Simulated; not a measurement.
# MnNi, PBE: a self-consistent calculation at fixed positions

Program: an electronic-structure code (development build), plane waves with its own PAW datasets. The cell is a known structure type with other elements put in, at an estimated volume, with no exact symmetry. It was generated, and needn't be a real material.

## Input

Lengths are in Å, energies in eV and positions fractional. Keys for the starting density, mixing and convergence are left out.

```yaml
crystal:
  lattice:
    - [2.64886202, -0.04407071, -0.05753914]
    - [-1.28010951, 2.3264061, -0.0261503]
    - [0.04507592, -0.17352779, 4.35403941]
  atoms:
    - { symbol: Mn, position: [0.337622292, 0.689905892, 0.228304995], spin: 4.24, spin_axis: [0.0, 0.0, 1.0] }
    - { symbol: Ni, position: [0.65551593, 0.337392953, 0.758475646], spin: 1.88, spin_axis: [1.0, 0.0, 0.0] }
kpoints:
  mp_grid: { grid: [8, 8, 4], shift: [0.0, 0.0, 0.0] }
magnetization:
  noncollinear: true
  spin_orbit: false
scf:
  occupations: { method: fermi_dirac, width: 0.0448 }
hamiltonian:
  pseudopotentials: { kind: paw }
  xc: pbe
basis:
  ecutwfc: 420
```

## Result

The moments were held by a constraint that the input above leaves out: spin_locking {"lock_directions": true}.

- Free energy: -9737.9241 eV per cell, -4868.9621 eV per atom (its zero depends on the PAW datasets)
- Energy extrapolated to zero smearing: -9737.9082 eV per cell
- Valence electrons: 33
- k-points at the start of the run: 132
- Spin: spinor wavefunctions
- Total spin moment of the cell: about (0.0, 0.0, 3.5) μB

Electrons near each atom are the smooth valence density's integral over a sphere (radii in Å: Mn 1.40, Ni 1.38). The spheres may overlap, only waves up to 11 Å⁻¹ are summed, and the values aren't ionic charges. The spin moments are the program's own, under a smooth weight round each atom that overlaps its neighbours', so an atom can show some of a neighbour's spin and they needn't add up to the total.

| Atom | Electrons | Spin moment (x, y, z), μB |
|---|---|---|
| Mn 1 | 14.47 | 0.00, 0.00, 3.21 |
| Ni 2 | 17.62 | 0.02, 0.00, 0.05 |

Long-wave Fourier components of the smooth valence density, as the integral over the cell of the density times exp(-iG·r), in electrons:

| h k l | d, Å | Re | Im |
|---|---|---|---|
| 0 0 1 | 4.349 | 2.52 | 3.32 |
| 0 1 0 | 2.301 | -9.22 | -2.01 |
| 1 0 0 | 2.299 | -11.0 | 2.39 |
| 1 -1 0 | 2.294 | -9.92 | -3.77 |
| 0 0 2 | 2.174 | -18.9 | -1.00 |
| 0 1 -1 | 2.089 | -17.1 | 3.26 |
| 1 0 -1 | 2.067 | 14.5 | 1.55 |
| 1 -1 1 | 2.048 | 14.9 | 0.46 |
| 1 -1 -1 | 2.010 | -16.3 | 0.17 |
| 1 0 1 | 1.999 | -15.8 | -2.33 |
| 0 1 1 | 1.982 | 15.0 | -2.21 |
| 0 1 -2 | 1.633 | 4.33 | 1.88 |
| 1 0 -2 | 1.613 | 9.78 | -2.54 |
| 1 -1 2 | 1.596 | 8.87 | 3.74 |
